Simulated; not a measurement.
# In3Eu3Pt3, PBE: a self-consistent calculation at fixed positions

Program: an electronic-structure code (development build), plane waves with its own PAW datasets. The cell is a known structure type with other elements put in, at an estimated volume. It was generated, and needn't be a real material.

## Input

Lengths are in Å, energies in eV and positions fractional. Keys for the starting density, mixing and convergence are left out.

```yaml
crystal:
  lattice:
    - [3.9251202, 6.79850519, 0.0]
    - [-3.9251202, 6.79850519, 0.0]
    - [0.0, 0.0, 3.98725936]
  atoms:
    - { symbol: In, position: [0.245, 0.755, 0.0] }
    - { symbol: In, position: [0.755, 0.0, 0.0] }
    - { symbol: In, position: [0.0, 0.245, 0.0] }
    - { symbol: Eu, position: [0.585, 0.415, 0.5] }
    - { symbol: Eu, position: [0.415, 0.0, 0.5] }
    - { symbol: Eu, position: [0.0, 0.585, 0.5] }
    - { symbol: Pt, position: [0.3333, 0.3334, 0.0] }
    - { symbol: Pt, position: [0.6667, 0.6666, 0.0] }
    - { symbol: Pt, position: [0.0, 0.0, 0.5] }
kpoints:
  mp_grid: { grid: [3, 3, 5], shift: [0.0, 0.0, 0.5] }
magnetization:
  spin_polarized: true
scf:
  occupations: { method: fermi_dirac }
hamiltonian:
  pseudopotentials: { kind: paw }
  xc: pbe
basis:
  ecutwfc: 420
```

## Result

- Free energy: -80669.8722 eV per cell, -8963.3191 eV per atom (its zero depends on the PAW datasets)
- Energy extrapolated to zero smearing: -80669.6778 eV per cell
- Valence electrons: 144
- k-points at the start of the run: 12
- Spin: collinear
- Total spin moment of the cell: about 20.5 μB

Electrons near each atom are the smooth valence density's integral over a sphere (radii in Å: In 1.40, Eu 1.40, Pt 1.40). The spheres may overlap, only waves up to 11 Å⁻¹ are summed, and the values aren't ionic charges. The spin moments are the program's own, from other spheres that don't overlap.

| Atom | Electrons | Spin moment, μB |
|---|---|---|
| In 1 | 11.53 | 0.00 |
| In 2 | 11.53 | 0.00 |
| In 3 | 11.53 | 0.00 |
| Eu 4 | 14.80 | 6.64 |
| Eu 5 | 14.80 | 6.64 |
| Eu 6 | 14.80 | 6.64 |
| Pt 7 | 16.94 | -0.06 |
| Pt 8 | 16.94 | -0.06 |
| Pt 9 | 17.05 | -0.01 |

Long-wave Fourier components of the smooth valence density, as the integral over the cell of the density times exp(-iG·r), in electrons:

| h k l | d, Å | Re | Im |
|---|---|---|---|
| 0 1 0 | 6.798 | 1.45 | 0.00 |
| 1 0 0 | 6.798 | 1.47 | 0.00 |
| 1 1 0 | 6.798 | 1.47 | 0.00 |
| 0 0 1 | 3.987 | 5.64 | 0.00 |
| 1 2 0 | 3.925 | 16.7 | -4.54 |
| 1 -1 0 | 3.925 | 16.7 | -4.54 |
| 2 1 0 | 3.925 | 16.7 | 4.54 |
| 0 1 1 | 3.439 | -7.75 | 0.00 |
| 0 1 -1 | 3.439 | -7.75 | 0.00 |
| 1 0 1 | 3.439 | -7.73 | 0.00 |
| 1 0 -1 | 3.439 | -7.73 | 0.00 |
| 1 1 1 | 3.439 | -7.73 | 0.00 |
| 1 1 -1 | 3.439 | -7.73 | 0.00 |
| 0 2 0 | 3.399 | 12.7 | 0.00 |

This state isn't known to be the ground state.
